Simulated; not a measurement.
# K2NiO2, CAM-B3LYP: a self-consistent calculation at fixed positions

Program: an electronic-structure code (development build), plane waves with its own PAW datasets. The cell matches entry 1530497 of the Crystallography Open Database, at 0.996 times its volume per atom.

## Input

Lengths are in Å, energies in eV and positions fractional. Keys for the starting density, mixing and convergence are left out.

```yaml
crystal:
  lattice:
    - [0.0, 3.947541, 0.0]
    - [3.947541, 0.0, 0.0]
    - [1.973771, 1.973771, -6.41066]
  atoms:
    - { symbol: K, position: [0.6574, 0.6574, 0.6852] }
    - { symbol: K, position: [0.3426, 0.3426, 0.3148] }
    - { symbol: Ni, position: [0.0, 0.0, 0.0], spin: 2.0 }
    - { symbol: O, position: [0.8686, 0.8686, 0.2628] }
    - { symbol: O, position: [0.1314, 0.1314, 0.7372] }
kpoints:
  mp_grid: { grid: [5, 5, 3], shift: [0, 0, 0] }
magnetization:
  spin_polarized: true
scf:
  occupations: { method: fermi_dirac }
hamiltonian:
  pseudopotentials: { kind: paw }
  xc: cam_b3lyp
basis:
  ecutwfc: 420
```

## Result

- Free energy: -10075.3252 eV per cell, -2015.0650 eV per atom (its zero depends on the PAW datasets)
- Energy extrapolated to zero smearing: -10075.3252 eV per cell
- Valence electrons: 48
- k-points at the start of the run: 24
- Spin: collinear
- Total spin moment of the cell: about 2.0 μB

Electrons near each atom are the smooth valence density's integral over a sphere (radii in Å: K 1.40, Ni 1.38, O 0.95). The spheres may overlap, only waves up to 11 Å⁻¹ are summed, and the values aren't ionic charges. The spin moments are the program's own, from other spheres that don't overlap.

| Atom | Electrons | Spin moment, μB |
|---|---|---|
| K 1 | 7.85 | 0.00 |
| K 2 | 7.85 | 0.00 |
| Ni 3 | 18.65 | 1.41 |
| O 4 | 5.70 | 0.25 |
| O 5 | 5.70 | 0.25 |

Long-wave Fourier components of the smooth valence density, as its integral over the cell times exp(-iG·r), in electrons:

| h k l | d, Å | Re | Im |
|---|---|---|---|
| 0 0 1 | 6.411 | 9.66 | 0.00 |
| 0 1 0 | 3.773 | 15.1 | 0.00 |
| 1 0 0 | 3.773 | 15.1 | 0.00 |
| 0 1 1 | 3.773 | 15.1 | 0.00 |
| 1 0 1 | 3.773 | 15.1 | 0.00 |
| 0 0 2 | 3.205 | -3.02 | 0.00 |
| 0 1 2 | 2.900 | 15.9 | 0.00 |
| 0 1 -1 | 2.900 | 15.9 | 0.00 |
| 1 0 2 | 2.900 | 15.9 | 0.00 |
| 1 0 -1 | 2.900 | 15.9 | 0.00 |
| 1 -1 0 | 2.791 | 31.0 | 0.00 |
| 1 1 1 | 2.791 | 31.0 | 0.00 |
| 1 -1 1 | 2.559 | 8.21 | 0.00 |
| 1 -1 -1 | 2.559 | 8.21 | 0.00 |

This state isn't known to be the ground state.
